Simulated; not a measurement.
# Au2S2Tl, HSE06: a self-consistent calculation at fixed positions

Program: an electronic-structure code (development build), plane waves with its own PAW datasets. The cell is a known structure type with other elements put in, at an estimated volume. It was generated, and needn't be a real material.

## Input

Lengths are in Å, energies in eV and positions fractional. Keys for the starting density, mixing and convergence are left out.

```yaml
crystal:
  lattice:
    - [0.0, 4.019623, 0.0]
    - [4.019623, 0.0, 0.0]
    - [2.009812, 2.009812, -6.768274]
  atoms:
    - { symbol: Au, position: [0.75, 0.25, 0.5] }
    - { symbol: Au, position: [0.25, 0.75, 0.5] }
    - { symbol: S, position: [0.36, 0.36, 0.28] }
    - { symbol: S, position: [0.64, 0.64, 0.72] }
    - { symbol: Tl, position: [0.0, 0.0, 0.0] }
kpoints:
  mp_grid: { grid: [3, 3, 2], shift: [0, 0, 0] }
magnetization:
  spin_polarized: false
scf:
  occupations: { method: fermi_dirac }
hamiltonian:
  pseudopotentials: { kind: paw }
  xc: hse06
basis:
  ecutwfc: 420
```

## Result

The hybrid ran on the mesh above. Its free energy and density were then corrected to a 5×5×3 mesh, by adding the change that a PBE run showed between the two meshes.

- Free energy: -39556.0644 eV per cell, -7911.2129 eV per atom (its zero depends on the PAW datasets)
- Valence electrons: 63
- k-points at the start of the run: 8
- Spin: not polarised

Electrons near each atom are the smooth valence density's integral over a sphere (radii in Å: Au 1.40, S 1.32, Tl 1.40). The spheres may overlap, only waves up to 11 Å⁻¹ are summed, and the values aren't ionic charges.

| Atom | Electrons |
|---|---|
| Au 1 | 18.02 |
| Au 2 | 18.02 |
| S 3 | 5.37 |
| S 4 | 5.37 |
| Tl 5 | 11.10 |

Long-wave Fourier components of the smooth valence density, as its integral over the cell times exp(-iG·r), in electrons:

| h k l | d, Å | Re | Im |
|---|---|---|---|
| 0 0 1 | 6.768 | -24.9 | 0.00 |
| 0 1 0 | 3.853 | 3.91 | 0.00 |
| 1 0 0 | 3.853 | 3.91 | 0.00 |
| 0 1 1 | 3.853 | 3.91 | 0.00 |
| 1 0 1 | 3.853 | 3.91 | 0.00 |
| 0 0 2 | 3.384 | 27.7 | 0.00 |
| 0 1 -1 | 3.001 | 11.4 | 0.00 |
| 1 0 -1 | 3.001 | 11.4 | 0.00 |
| 0 1 2 | 3.001 | 11.4 | 0.00 |
| 1 0 2 | 3.001 | 11.4 | 0.00 |
| 1 1 1 | 2.842 | -11.1 | 0.00 |
| 1 -1 0 | 2.842 | -11.1 | 0.00 |
| 1 1 0 | 2.621 | 25.8 | 0.00 |
| 1 1 2 | 2.621 | 25.8 | 0.00 |

This state isn't known to be the ground state.
